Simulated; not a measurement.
# Rh3BTm, PBE: a self-consistent calculation at fixed positions

Program: an electronic-structure code (development build), plane waves with its own PAW datasets. The cell is strained, with displaced atoms. It was generated, and needn't be a real material.

## Input

Lengths are in Å, energies in eV and positions fractional. Keys for the starting density, mixing and convergence are left out.

```yaml
crystal:
  lattice:
    - [4.121506, -0.047713, 0.12614]
    - [-0.047713, 4.149493, -0.128726]
    - [0.12614, -0.128726, 4.112986]
  atoms:
    - { symbol: Rh, position: [0.008502, 0.517916, 0.507047] }
    - { symbol: Rh, position: [0.521866, 0.998079, 0.507881] }
    - { symbol: Rh, position: [0.487183, 0.50729, 0.007133] }
    - { symbol: B, position: [0.513012, 0.520165, 0.507383] }
    - { symbol: Tm, position: [0.993746, 0.986913, 0.006846] }
kpoints:
  mp_grid: { grid: [5, 4, 5], shift: [0.0, 0.5, 0.5] }
magnetization:
  spin_polarized: true
scf:
  occupations: { method: fermi_dirac, width: 0.0426 }
hamiltonian:
  pseudopotentials: { kind: paw }
  xc: pbe
basis:
  ecutwfc: 420
```

## Result

- Free energy: -32278.9379 eV per cell, -6455.7876 eV per atom (its zero depends on the PAW datasets)
- Energy extrapolated to zero smearing: -32278.8957 eV per cell
- Valence electrons: 77
- k-points at the start of the run: 50
- Spin: collinear
- Total spin moment of the cell: about 1.9 μB

Electrons near each atom are the smooth valence density's integral over a sphere (radii in Å: Rh 1.40, B 1.15, Tm 1.40). The spheres may overlap, only waves up to 11 Å⁻¹ are summed, and the values aren't ionic charges. The spin moments are the program's own, from other spheres that don't overlap.

| Atom | Electrons | Spin moment, μB |
|---|---|---|
| Rh 1 | 16.57 | 0.07 |
| Rh 2 | 16.56 | 0.07 |
| Rh 3 | 16.56 | 0.07 |
| B 4 | 3.61 | 0.00 |
| Tm 5 | 21.04 | 1.67 |

Long-wave Fourier components of the smooth valence density, as its integral over the cell times exp(-iG·r), in electrons:

| h k l | d, Å | Re | Im |
|---|---|---|---|
| 0 1 0 | 4.143 | 3.24 | 4.03 |
| 1 0 0 | 4.115 | 3.33 | 0.93 |
| 0 0 1 | 4.101 | 3.20 | -0.05 |
| 0 1 -1 | 3.008 | 6.20 | 0.46 |
| 1 0 1 | 2.997 | 6.19 | -1.56 |
| 1 -1 0 | 2.950 | 6.32 | 1.68 |
| 1 1 0 | 2.890 | 6.30 | 4.95 |
| 0 1 1 | 2.829 | 6.07 | 0.07 |
| 1 0 -1 | 2.821 | 6.15 | -0.88 |
| 1 -1 1 | 2.500 | 39.5 | -2.11 |
| 1 1 -1 | 2.363 | 37.3 | 1.35 |
| 1 1 1 | 2.362 | 37.2 | -2.01 |
| 1 -1 -1 | 2.302 | 36.3 | 1.32 |
| 0 2 0 | 2.071 | 33.1 | -0.23 |

This state isn't known to be the ground state. An open f shell has many self-consistent states, and a run often ends in a higher one.
